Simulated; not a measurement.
# Na3Te3O3Ga, CAM-B3LYP: a self-consistent calculation at fixed positions

Program: an electronic-structure code (development build), plane waves with its own PAW datasets. The cell is a known structure type with other elements put in, at an estimated volume. It was generated, and needn't be a real material.

## Input

Lengths are in Å, energies in eV and positions fractional. Keys for the starting density, mixing and convergence are left out.

```yaml
crystal:
  lattice:
    - [0.0, -3.718399, 5.349389]
    - [3.141908, -1.988695, -5.349389]
    - [6.754246, 0.0, 0.0]
  atoms:
    - { symbol: Na, position: [0.2275, 0.455, 0.3175] }
    - { symbol: Te, position: [0.8246, 0.9566, 0.6908] }
    - { symbol: Te, position: [0.3526, 0.1772, 0.6908] }
    - { symbol: Te, position: [0.132, 0.4846, 0.6908] }
    - { symbol: O, position: [0.2542, 0.1548, 0.1533] }
    - { symbol: O, position: [0.6919, 0.9461, 0.1533] }
    - { symbol: O, position: [0.9006, 0.5925, 0.1533] }
    - { symbol: Ga, position: [0.0, 0.0, 0.0] }
    - { symbol: Na, position: [0.7349, 0.4698, 0.7953] }
    - { symbol: Na, position: [0.51, 0.02, 0.47] }
kpoints:
  mp_grid: { grid: [2, 2, 2], shift: [0, 0, 0] }
magnetization:
  spin_polarized: false
scf:
  occupations: { method: fermi_dirac }
hamiltonian:
  pseudopotentials: { kind: paw }
  xc: cam_b3lyp
basis:
  ecutwfc: 420
```

## Result

The hybrid ran on the mesh above. Its free energy and density were then corrected to a 4×4×3 mesh, by adding the change that a BLYP run showed between the two meshes.

- Free energy: -30962.5162 eV per cell, -3096.2516 eV per atom (its zero depends on the PAW datasets)
- Valence electrons: 106
- k-points at the start of the run: 4
- Spin: not polarised

Electrons near each atom are the smooth valence density's integral over a sphere (radii in Å: Na 1.40, Te 1.40, O 0.95, Ga 1.40). The spheres may overlap, only waves up to 11 Å⁻¹ are summed, and the values aren't ionic charges.

| Atom | Electrons |
|---|---|
| Na 1 | 8.43 |
| Te 2 | 14.18 |
| Te 3 | 14.19 |
| Te 4 | 14.19 |
| O 5 | 5.46 |
| O 6 | 5.46 |
| O 7 | 5.46 |
| Ga 8 | 12.68 |
| Na 9 | 8.51 |
| Na 10 | 8.55 |

Long-wave Fourier components of the smooth valence density, as its integral over the cell times exp(-iG·r), in electrons:

| h k l | d, Å | Re | Im |
|---|---|---|---|
| 0 0 1 | 5.610 | -2.25 | 21.9 |
| 0 1 1 | 5.349 | 13.0 | 5.00 |
| 1 0 0 | 5.349 | 13.0 | -5.00 |
| 1 -1 0 | 5.349 | 13.0 | 4.99 |
| 0 1 0 | 4.686 | 12.3 | -13.4 |
| 1 0 1 | 4.686 | 12.3 | 13.4 |
| 1 -1 -1 | 4.686 | 12.3 | -13.4 |
| 1 0 -1 | 3.373 | 19.5 | 5.10 |
| 1 -1 1 | 3.373 | 19.5 | -5.10 |
| 0 1 2 | 3.373 | 19.5 | -5.10 |
| 1 1 1 | 3.257 | 12.3 | -10.7 |
| 1 -2 -1 | 3.257 | 12.3 | -10.7 |
| 2 -1 0 | 3.257 | 12.3 | 10.7 |
| 0 1 -1 | 2.891 | -2.24 | 4.19 |

This state isn't known to be the ground state.
